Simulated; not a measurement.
# Y2In6Bi4Ce2Au2, PBE: a self-consistent calculation at fixed positions

Program: an electronic-structure code (development build), plane waves with its own PAW datasets. The cell is a stack of two films. It was generated, and needn't be a real material.

## Input

Lengths are in Å, energies in eV and positions fractional. Keys for the starting density, mixing and convergence are left out.

```yaml
crystal:
  lattice:
    - [4.569615, -0.0311, -0.000252]
    - [-0.0311, 4.617453, -0.005923]
    - [-0.001085, -0.025506, 19.782641]
  atoms:
    - { symbol: "Y", position: [0.263055, 0.937701, 0.175156] }
    - { symbol: "Y", position: [0.210781, 0.890917, 0.394415] }
    - { symbol: In, position: [0.241703, 0.429026, 0.063452] }
    - { symbol: In, position: [0.237853, 0.432751, 0.298196] }
    - { symbol: In, position: [0.742729, 0.887809, 0.059796] }
    - { symbol: In, position: [0.714751, 0.877284, 0.295504] }
    - { symbol: In, position: [0.706307, 0.453429, 0.166305] }
    - { symbol: In, position: [0.730908, 0.453089, 0.39336] }
    - { symbol: Bi, position: [0.386265, 0.308969, 0.71262] }
    - { symbol: Bi, position: [0.839206, 0.853903, 0.884444] }
    - { symbol: Ce, position: [0.847552, 0.831031, 0.685422] }
    - { symbol: Ce, position: [0.383663, 0.324377, 0.923599] }
    - { symbol: Bi, position: [0.856646, 0.338611, 0.552022] }
    - { symbol: Bi, position: [0.378037, 0.866921, 0.548526] }
    - { symbol: Au, position: [0.839373, 0.314786, 0.806365] }
    - { symbol: Au, position: [0.282362, 0.855802, 0.813863] }
kpoints:
  mp_grid: { grid: [4, 4, 1], shift: [0.5, 0.0, 0.5] }
magnetization:
  spin_polarized: false
scf:
  occupations: { method: fermi_dirac }
  lower_state_search: "off"
hamiltonian:
  pseudopotentials: { kind: paw }
  xc: pbe
basis:
  ecutwfc: 420
```

## Result

- Free energy: -130323.6263 eV per cell, -8145.2266 eV per atom (its zero depends on the PAW datasets)
- Energy extrapolated to zero smearing: -130323.2911 eV per cell
- Valence electrons: 222
- k-points at the start of the run: 8
- Spin: not polarised

Electrons near each atom are the smooth valence density's integral over a sphere (radii in Å: Y 1.40, In 1.40, Bi 1.40, Ce 1.40, Au 1.40). The spheres may overlap, only waves up to 11 Å⁻¹ are summed, and the values aren't ionic charges.

| Atom | Electrons |
|---|---|
| Y 1 | 8.92 |
| Y 2 | 8.99 |
| In 3 | 11.59 |
| In 4 | 11.60 |
| In 5 | 11.44 |
| In 6 | 11.61 |
| In 7 | 11.54 |
| In 8 | 11.60 |
| Bi 9 | 12.96 |
| Bi 10 | 13.17 |
| Ce 11 | 9.34 |
| Ce 12 | 9.38 |
| Bi 13 | 12.83 |
| Bi 14 | 12.88 |
| Au 15 | 18.01 |
| Au 16 | 18.06 |

Long-wave Fourier components of the smooth valence density, as its integral over the cell times exp(-iG·r), in electrons:

| h k l | d, Å | Re | Im |
|---|---|---|---|
| 0 0 1 | 19.783 | 8.23 | 14.9 |
| 0 0 2 | 9.891 | -25.5 | 16.2 |
| 0 0 3 | 6.594 | -19.7 | -10.3 |
| 0 0 4 | 4.946 | -14.4 | -40.4 |
| 0 1 0 | 4.617 | -1.62 | 2.13 |
| 1 0 0 | 4.569 | -3.94 | 6.55 |
| 0 1 -1 | 4.499 | -6.38 | -11.6 |
| 0 1 1 | 4.494 | 10.8 | 13.3 |
| 1 0 -1 | 4.452 | -0.80 | -6.28 |
| 1 0 1 | 4.452 | 2.13 | 4.79 |
| 0 1 -2 | 4.188 | 5.59 | -1.16 |
| 0 1 2 | 4.180 | -5.64 | 6.94 |
| 1 0 -2 | 4.148 | 1.12 | -5.67 |
| 1 0 2 | 4.148 | -1.03 | 9.82 |

This state isn't known to be the ground state.
